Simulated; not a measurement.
# Sr4Sn2Se8, a composed functional: a self-consistent calculation at fixed positions

Program: an electronic-structure code (development build), plane waves with its own PAW datasets. The cell is a known structure type with other elements put in, then strained and with its atoms displaced. It was generated, and needn't be a real material.

## Input

Lengths are in Å, energies in eV and positions fractional. Keys for the starting density, mixing and convergence are left out.

```yaml
crystal:
  lattice:
    - [-10.359717, -0.143358, 0.038688]
    - [-0.088122, -5.301381, 3.815568]
    - [0.060035, 5.231281, 3.715778]
  atoms:
    - { symbol: Sr, position: [0.988772, 0.217195, 0.232995] }
    - { symbol: Sr, position: [0.510986, 0.215008, 0.200989] }
    - { symbol: Sr, position: [0.764705, 0.477902, 0.858402] }
    - { symbol: Sr, position: [0.246832, 0.836762, 0.460531] }
    - { symbol: Sn, position: [0.738915, 0.8828, 0.442013] }
    - { symbol: Sn, position: [0.246584, 0.446087, 0.909339] }
    - { symbol: Se, position: [0.947152, 0.104297, 0.620744] }
    - { symbol: Se, position: [0.067378, 0.667612, 0.119814] }
    - { symbol: Se, position: [0.551859, 0.08635, 0.627609] }
    - { symbol: Se, position: [0.443974, 0.668018, 0.098609] }
    - { symbol: Se, position: [0.746543, 0.501129, 0.375351] }
    - { symbol: Se, position: [0.23567, 0.388462, 0.516597] }
    - { symbol: Se, position: [0.748803, 0.965562, 0.116136] }
    - { symbol: Se, position: [0.251721, 0.099067, 0.975823] }
kpoints:
  mp_grid: { grid: [2, 3, 3], shift: [0.0, 0.5, 0.0] }
magnetization:
  spin_polarized: false
scf:
  occupations: { method: methfessel_paxton, width: 0.1685 }
  lower_state_search: "off"
hamiltonian:
  pseudopotentials: { kind: paw }
  xc: { exchange: r2scan, correlation: pbesol }
basis:
  ecutwfc: 500
```

## Result

- Free energy: -70236.6791 eV per cell, -5016.9056 eV per atom (its zero depends on the PAW datasets)
- Energy extrapolated to zero smearing: -70236.6791 eV per cell
- Valence electrons: 196
- k-points at the start of the run: 10
- Spin: not polarised

Electrons near each atom are the smooth valence density's integral over a sphere (radii in Å: Sr 1.40, Sn 1.40, Se 1.40). The spheres may overlap, only waves up to 11 Å⁻¹ are summed, and the values aren't ionic charges.

| Atom | Electrons |
|---|---|
| Sr 1 | 8.04 |
| Sr 2 | 8.01 |
| Sr 3 | 7.97 |
| Sr 4 | 8.02 |
| Sn 5 | 12.50 |
| Sn 6 | 12.42 |
| Se 7 | 15.13 |
| Se 8 | 15.20 |
| Se 9 | 15.16 |
| Se 10 | 15.11 |
| Se 11 | 15.26 |
| Se 12 | 15.19 |
| Se 13 | 15.37 |
| Se 14 | 15.20 |

Long-wave Fourier components of the smooth valence density, as its integral over the cell times exp(-iG·r), in electrons:

| h k l | d, Å | Re | Im |
|---|---|---|---|
| 1 0 0 | 10.357 | 0.71 | -0.53 |
| 0 1 0 | 6.179 | 7.29 | -11.4 |
| 0 0 1 | 6.072 | 1.69 | -23.0 |
| 1 1 0 | 5.359 | -12.1 | 17.1 |
| 0 1 -1 | 5.264 | -33.2 | 5.19 |
| 1 0 -1 | 5.262 | -16.6 | -21.7 |
| 1 -1 0 | 5.256 | 5.91 | 22.9 |
| 1 0 1 | 5.214 | 10.0 | -22.7 |
| 2 0 0 | 5.178 | -35.6 | -5.27 |
| 1 1 -1 | 4.746 | 0.64 | 4.00 |
| 1 -1 1 | 4.641 | -1.14 | -2.59 |
| 2 1 0 | 4.013 | 16.4 | -1.45 |
| 2 0 -1 | 3.960 | 7.57 | 3.43 |
| 2 -1 0 | 3.926 | 12.5 | 2.84 |

This state isn't known to be the ground state.
